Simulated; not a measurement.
# PCOBr, a composed functional: a self-consistent calculation at fixed positions

Program: an electronic-structure code (development build), plane waves with its own PAW datasets. The system is an isolated atom, molecule or cluster in a periodic box.

## Input

Lengths are in Å, energies in eV and positions fractional. Keys for the starting density, mixing and convergence are left out.

```yaml
crystal:
  lattice:
    - [7.520032, 0.0, 0.0]
    - [0.0, 8.706563, 0.0]
    - [0.0, 0.0, 12.28536]
  atoms:
    - { symbol: P, position: [0.494295184, 0.497906163, 0.468327503] }
    - { symbol: C, position: [0.504303728, 0.451763339, 0.602677085] }
    - { symbol: O, position: [0.492135278, 0.425067068, 0.698757438] }
    - { symbol: Br, position: [0.507864722, 0.574932932, 0.301242562] }
kpoints:
  mp_grid: { grid: [1, 1, 1], shift: [0.0, 0.0, 0.0] }
magnetization:
  spin_polarized: false
scf:
  occupations: { method: fermi_dirac, width: 0.011 }
  lower_state_search: "off"
hamiltonian:
  pseudopotentials: { kind: paw }
  xc:
    exchange: { pbe: { weight: 1.0, kappa: 1.243, mu: 0.1908 } }
    correlation: pbesol
basis:
  ecutwfc: 420
```

## Result

- Free energy: -4346.5110 eV per cell, -1086.6277 eV per atom (its zero depends on the PAW datasets)
- Energy extrapolated to zero smearing: -4346.4978 eV per cell
- Valence electrons: 22
- k-points at the start of the run: 1
- Spin: not polarised

Electrons near each atom are the smooth valence density's integral over a sphere (radii in Å: P 1.39, C 1.06, O 0.95, Br 1.40). The spheres may overlap, only waves up to 11 Å⁻¹ are summed, and the values aren't ionic charges.

| Atom | Electrons |
|---|---|
| P 1 | 4.93 |
| C 2 | 4.72 |
| O 3 | 5.86 |
| Br 4 | 6.06 |

Long-wave Fourier components of the smooth valence density, as its integral over the cell times exp(-iG·r), in electrons:

| h k l | d, Å | Re | Im |
|---|---|---|---|
| 0 0 1 | 12.285 | -11.6 | 0.78 |
| 0 1 0 | 8.707 | -18.6 | -1.02 |
| 1 0 0 | 7.520 | -19.5 | -0.10 |
| 0 1 1 | 7.104 | 15.6 | -0.20 |
| 0 1 -1 | 7.104 | 4.40 | 1.94 |
| 1 0 1 | 6.414 | 10.6 | -1.11 |
| 1 0 -1 | 6.414 | 9.73 | 1.41 |
| 0 0 2 | 6.143 | -4.43 | -1.66 |
| 1 1 0 | 5.691 | 16.3 | 1.26 |
| 1 -1 0 | 5.691 | 16.7 | -1.04 |
| 1 1 1 | 5.164 | -14.1 | 0.47 |
| 1 1 -1 | 5.164 | -3.33 | -2.45 |
| 1 -1 1 | 5.164 | -4.14 | 2.11 |
| 1 -1 -1 | 5.164 | -13.5 | -0.69 |

This state isn't known to be the ground state.
